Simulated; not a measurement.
# HNi2, r2SCAN: a self-consistent calculation at fixed positions

Program: an electronic-structure code (development build), plane waves with its own PAW datasets. The cell is a known structure type with other elements put in, at an estimated volume. It was generated, and needn't be a real material.

## Input

Lengths are in Å, energies in eV and positions fractional. Keys for the starting density, mixing and convergence are left out.

```yaml
crystal:
  lattice:
    - [0.0, 2.458922, 2.458922]
    - [2.458922, 0.0, 2.458922]
    - [2.458922, 2.458922, 0.0]
  atoms:
    - { symbol: H, position: [0.0, 0.0, 0.0] }
    - { symbol: Ni, position: [0.25, 0.25, 0.25] }
    - { symbol: Ni, position: [0.75, 0.75, 0.75] }
kpoints:
  mp_grid: { grid: [6, 6, 6], shift: [0.0, 0.0, 0.0] }
magnetization:
  spin_polarized: false
scf:
  occupations: { method: fermi_dirac }
  lower_state_search: "off"
hamiltonian:
  pseudopotentials: { kind: paw }
  xc: r2scan
basis:
  ecutwfc: 500
```

## Result

- Free energy: -11704.7645 eV per cell, -3901.5882 eV per atom (its zero depends on the PAW datasets)
- Energy extrapolated to zero smearing: -11704.7084 eV per cell
- Valence electrons: 37
- k-points at the start of the run: 16
- Spin: not polarised

Electrons near each atom are the smooth valence density's integral over a sphere (radii in Å: H 0.66, Ni 1.38). The spheres may overlap, only waves up to 11 Å⁻¹ are summed, and the values aren't ionic charges.

| Atom | Electrons |
|---|---|
| H 1 | 0.53 |
| Ni 2 | 17.60 |
| Ni 3 | 17.60 |

Long-wave Fourier components of the smooth valence density, as its integral over the cell times exp(-iG·r), in electrons:

| h k l | d, Å | Re | Im |
|---|---|---|---|
| 0 0 1 | 2.839 | 0.56 | 0.00 |
| 0 1 0 | 2.839 | 0.56 | 0.00 |
| 1 0 0 | 2.839 | 0.56 | 0.00 |
| 1 1 1 | 2.839 | 0.56 | 0.00 |
| 0 1 1 | 2.459 | -23.9 | 0.00 |
| 1 0 1 | 2.459 | -23.9 | 0.00 |
| 1 1 0 | 2.459 | -23.9 | 0.00 |
| 0 1 -1 | 1.739 | 18.8 | 0.00 |
| 1 0 -1 | 1.739 | 18.8 | 0.00 |
| 1 1 2 | 1.739 | 18.8 | 0.00 |
| 1 2 1 | 1.739 | 18.8 | 0.00 |
| 1 -1 0 | 1.739 | 18.8 | 0.00 |
| 2 1 1 | 1.739 | 18.8 | 0.00 |
| 0 1 2 | 1.483 | 0.18 | 0.00 |

This state isn't known to be the ground state.
